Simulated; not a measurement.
# N2Sb6, PBE0: a self-consistent calculation at fixed positions

Program: an electronic-structure code (development build), plane waves with its own PAW datasets. The cell is a known structure type with other elements put in, at an estimated volume. It was generated, and needn't be a real material.

## Input

Lengths are in Å, energies in eV and positions fractional. Keys for the starting density, mixing and convergence are left out.

```yaml
crystal:
  lattice:
    - [5.103403, 0.0, 0.0]
    - [-2.551702, 4.419681, 0.0]
    - [0.0, 0.0, 9.048169]
  atoms:
    - { symbol: "N", position: [0.3333, 0.6667, 0.25] }
    - { symbol: "N", position: [0.6666, 0.3333, 0.75] }
    - { symbol: Sb, position: [0.0, 0.0, 0.25] }
    - { symbol: Sb, position: [0.0, 0.0, 0.75] }
    - { symbol: Sb, position: [0.3333, 0.6667, 0.5833] }
    - { symbol: Sb, position: [0.6666, 0.3333, 0.0833] }
    - { symbol: Sb, position: [0.3333, 0.6667, 0.9167] }
    - { symbol: Sb, position: [0.6667, 0.3334, 0.4167] }
kpoints:
  mp_grid: { grid: [3, 3, 1], shift: [0, 0, 0] }
magnetization:
  spin_polarized: false
scf:
  occupations: { method: gaussian, width: 0.2453 }
hamiltonian:
  pseudopotentials: { kind: paw }
  xc: pbe0
basis:
  ecutwfc: 420
```

## Result

The hybrid ran on the mesh above. Its free energy and density were then corrected to a 4×4×2 mesh, by adding the change that a PBE run showed between the two meshes.

- Free energy: -39682.7256 eV per cell, -4960.3407 eV per atom (its zero depends on the PAW datasets)
- Valence electrons: 100
- k-points at the start of the run: 5
- Spin: not polarised

Electrons near each atom are the smooth valence density's integral over a sphere (radii in Å: N 1.02, Sb 1.40). The spheres may overlap, only waves up to 11 Å⁻¹ are summed, and the values aren't ionic charges.

| Atom | Electrons |
|---|---|
| N 1 | 4.26 |
| N 2 | 4.26 |
| Sb 3 | 12.76 |
| Sb 4 | 12.76 |
| Sb 5 | 12.83 |
| Sb 6 | 12.83 |
| Sb 7 | 12.83 |
| Sb 8 | 12.83 |

Long-wave Fourier components of the smooth valence density, as its integral over the cell times exp(-iG·r), in electrons:

| h k l | d, Å | Re | Im |
|---|---|---|---|
| 0 0 2 | 4.524 | -8.48 | 0.00 |
| 0 1 0 | 4.420 | -4.26 | 0.00 |
| 1 -1 0 | 4.420 | -4.27 | -0.01 |
| 1 0 0 | 4.420 | -4.26 | 0.00 |
| 0 1 1 | 3.971 | -11.5 | 0.00 |
| 0 1 -1 | 3.971 | 11.5 | -0.01 |
| 1 -1 1 | 3.971 | -11.5 | 0.00 |
| 1 -1 -1 | 3.971 | 11.5 | 0.00 |
| 1 0 1 | 3.971 | 11.5 | 0.00 |
| 1 0 -1 | 3.971 | -11.5 | 0.00 |
| 0 1 2 | 3.162 | -23.9 | 0.00 |
| 0 1 -2 | 3.162 | -23.9 | 0.01 |
| 1 -1 2 | 3.162 | -23.9 | 0.00 |
| 1 -1 -2 | 3.162 | -23.9 | 0.00 |

This state isn't known to be the ground state.
